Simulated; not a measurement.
# Br6SnBa2, r2SCAN: a self-consistent calculation at fixed positions

Program: an electronic-structure code (development build), plane waves with its own PAW datasets. The cell is a known structure type with other elements put in, at an estimated volume. It was generated, and needn't be a real material.

## Input

Lengths are in Å, energies in eV and positions fractional. Keys for the starting density, mixing and convergence are left out.

```yaml
crystal:
  lattice:
    - [0.0, 5.245623, 5.245623]
    - [5.245623, 0.0, 5.245623]
    - [5.245623, 5.245623, 0.0]
  atoms:
    - { symbol: Br, position: [0.74535, 0.25465, 0.25465] }
    - { symbol: Br, position: [0.25465, 0.74535, 0.25465] }
    - { symbol: Br, position: [0.25465, 0.74535, 0.74535] }
    - { symbol: Br, position: [0.74535, 0.25465, 0.74535] }
    - { symbol: Br, position: [0.25465, 0.25465, 0.74535] }
    - { symbol: Br, position: [0.74535, 0.74535, 0.25465] }
    - { symbol: Sn, position: [0.5, 0.5, 0.5] }
    - { symbol: Ba, position: [0.25, 0.25, 0.25] }
    - { symbol: Ba, position: [0.75, 0.75, 0.75] }
kpoints:
  mp_grid: { grid: [3, 3, 3], shift: [0.0, 0.0, 0.0] }
magnetization:
  spin_polarized: false
scf:
  occupations: { method: cold, width: 0.1428 }
  lower_state_search: "off"
hamiltonian:
  pseudopotentials: { kind: paw }
  xc: r2scan
basis:
  ecutwfc: 500
```

## Result

- Free energy: -34738.3458 eV per cell, -3859.8162 eV per atom (its zero depends on the PAW datasets)
- Energy extrapolated to zero smearing: -34738.3489 eV per cell
- Valence electrons: 76
- k-points at the start of the run: 4
- Spin: not polarised

Electrons near each atom are the smooth valence density's integral over a sphere (radii in Å: Br 1.40, Sn 1.40, Ba 1.40). The spheres may overlap, only waves up to 11 Å⁻¹ are summed, and the values aren't ionic charges.

| Atom | Electrons |
|---|---|
| Br 1 | 6.19 |
| Br 2 | 6.19 |
| Br 3 | 6.19 |
| Br 4 | 6.19 |
| Br 5 | 6.19 |
| Br 6 | 6.19 |
| Sn 7 | 12.58 |
| Ba 8 | 7.24 |
| Ba 9 | 7.24 |

Long-wave Fourier components of the smooth valence density, as its integral over the cell times exp(-iG·r), in electrons:

| h k l | d, Å | Re | Im |
|---|---|---|---|
| 0 0 1 | 6.057 | -12.8 | 0.00 |
| 0 1 0 | 6.057 | -12.8 | 0.00 |
| 1 0 0 | 6.057 | -12.8 | 0.00 |
| 1 1 1 | 6.057 | -12.8 | 0.00 |
| 0 1 1 | 5.246 | 9.24 | 0.00 |
| 1 0 1 | 5.246 | 9.24 | 0.00 |
| 1 1 0 | 5.246 | 9.24 | 0.00 |
| 1 2 1 | 3.709 | 10.9 | 0.00 |
| 2 1 1 | 3.709 | 10.9 | 0.00 |
| 0 1 -1 | 3.709 | 10.9 | 0.00 |
| 1 0 -1 | 3.709 | 10.9 | 0.00 |
| 1 1 2 | 3.709 | 10.9 | 0.00 |
| 1 -1 0 | 3.709 | 10.9 | 0.00 |
| 0 1 2 | 3.163 | -8.31 | 0.00 |

This state isn't known to be the ground state.
